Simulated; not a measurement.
# Be8Sc6Ir2, PBE: a self-consistent calculation at fixed positions

Program: an electronic-structure code (development build), plane waves with its own PAW datasets. The cell is a known structure type with other elements put in, at an estimated volume. It was generated, and needn't be a real material.

## Input

Lengths are in Å, energies in eV and positions fractional. Keys for the starting density, mixing and convergence are left out.

```yaml
crystal:
  lattice:
    - [5.671584, 0.0, 0.0]
    - [2.835792, -6.19918, 0.0]
    - [1.501294, 0.0, -5.469063]
  atoms:
    - { symbol: Be, position: [0.2901, 0.2582, 0.9187] }
    - { symbol: Be, position: [0.4517, 0.2582, 0.0813] }
    - { symbol: Be, position: [0.7099, 0.7418, 0.0813] }
    - { symbol: Be, position: [0.5483, 0.7418, 0.9187] }
    - { symbol: Be, position: [0.0466, 0.7438, 0.4184] }
    - { symbol: Be, position: [0.2096, 0.7438, 0.5816] }
    - { symbol: Be, position: [0.9534, 0.2562, 0.5816] }
    - { symbol: Be, position: [0.7904, 0.2562, 0.4184] }
    - { symbol: Sc, position: [0.18953, 0.62094, 0.0] }
    - { symbol: Sc, position: [0.81047, 0.37906, 0.0] }
    - { symbol: Sc, position: [0.30846, 0.38308, 0.5] }
    - { symbol: Sc, position: [0.69154, 0.61692, 0.5] }
    - { symbol: Sc, position: [0.761, 0.0, 0.7621] }
    - { symbol: Sc, position: [0.239, 0.0, 0.2379] }
    - { symbol: Ir, position: [0.27099, 0.0, 0.72876] }
    - { symbol: Ir, position: [0.72901, 0.0, 0.27124] }
kpoints:
  mp_grid: { grid: [4, 3, 4], shift: [0.0, 0.0, 0.0] }
magnetization:
  spin_polarized: false
scf:
  occupations: { method: fermi_dirac }
  lower_state_search: "off"
hamiltonian:
  pseudopotentials: { kind: paw }
  xc: pbe
basis:
  ecutwfc: 420
```

## Result

- Free energy: -37414.9793 eV per cell, -2338.4362 eV per atom (its zero depends on the PAW datasets)
- Energy extrapolated to zero smearing: -37414.7936 eV per cell
- Valence electrons: 116
- k-points at the start of the run: 26
- Spin: not polarised

Electrons near each atom are the smooth valence density's integral over a sphere (radii in Å: Be 1.31, Sc 1.40, Ir 1.40). The spheres may overlap, only waves up to 11 Å⁻¹ are summed, and the values aren't ionic charges.

| Atom | Electrons |
|---|---|
| Be 1 | 2.92 |
| Be 2 | 2.92 |
| Be 3 | 2.92 |
| Be 4 | 2.92 |
| Be 5 | 2.94 |
| Be 6 | 2.94 |
| Be 7 | 2.94 |
| Be 8 | 2.94 |
| Sc 9 | 9.92 |
| Sc 10 | 9.92 |
| Sc 11 | 9.96 |
| Sc 12 | 9.96 |
| Sc 13 | 10.05 |
| Sc 14 | 10.05 |
| Ir 15 | 16.30 |
| Ir 16 | 16.30 |

Long-wave Fourier components of the smooth valence density, as its integral over the cell times exp(-iG·r), in electrons:

| h k l | d, Å | Re | Im |
|---|---|---|---|
| 0 1 0 | 6.199 | 20.4 | 0.00 |
| 0 0 1 | 5.469 | -2.42 | 0.00 |
| 1 0 0 | 5.004 | -2.22 | 0.00 |
| 1 1 0 | 5.004 | -2.22 | 0.00 |
| 1 0 1 | 4.238 | 18.0 | 0.00 |
| 1 1 1 | 4.238 | 18.0 | 0.00 |
| 0 1 1 | 4.101 | -1.92 | 0.00 |
| 0 1 -1 | 4.101 | -1.92 | 0.00 |
| 1 0 -1 | 3.314 | -1.96 | 0.00 |
| 1 1 -1 | 3.314 | -1.97 | 0.00 |
| 1 2 0 | 3.297 | -2.05 | 0.00 |
| 1 -1 0 | 3.297 | -2.05 | 0.00 |
| 0 2 0 | 3.100 | 29.8 | 0.00 |
| 1 2 1 | 3.047 | -13.4 | 0.00 |

This state isn't known to be the ground state.
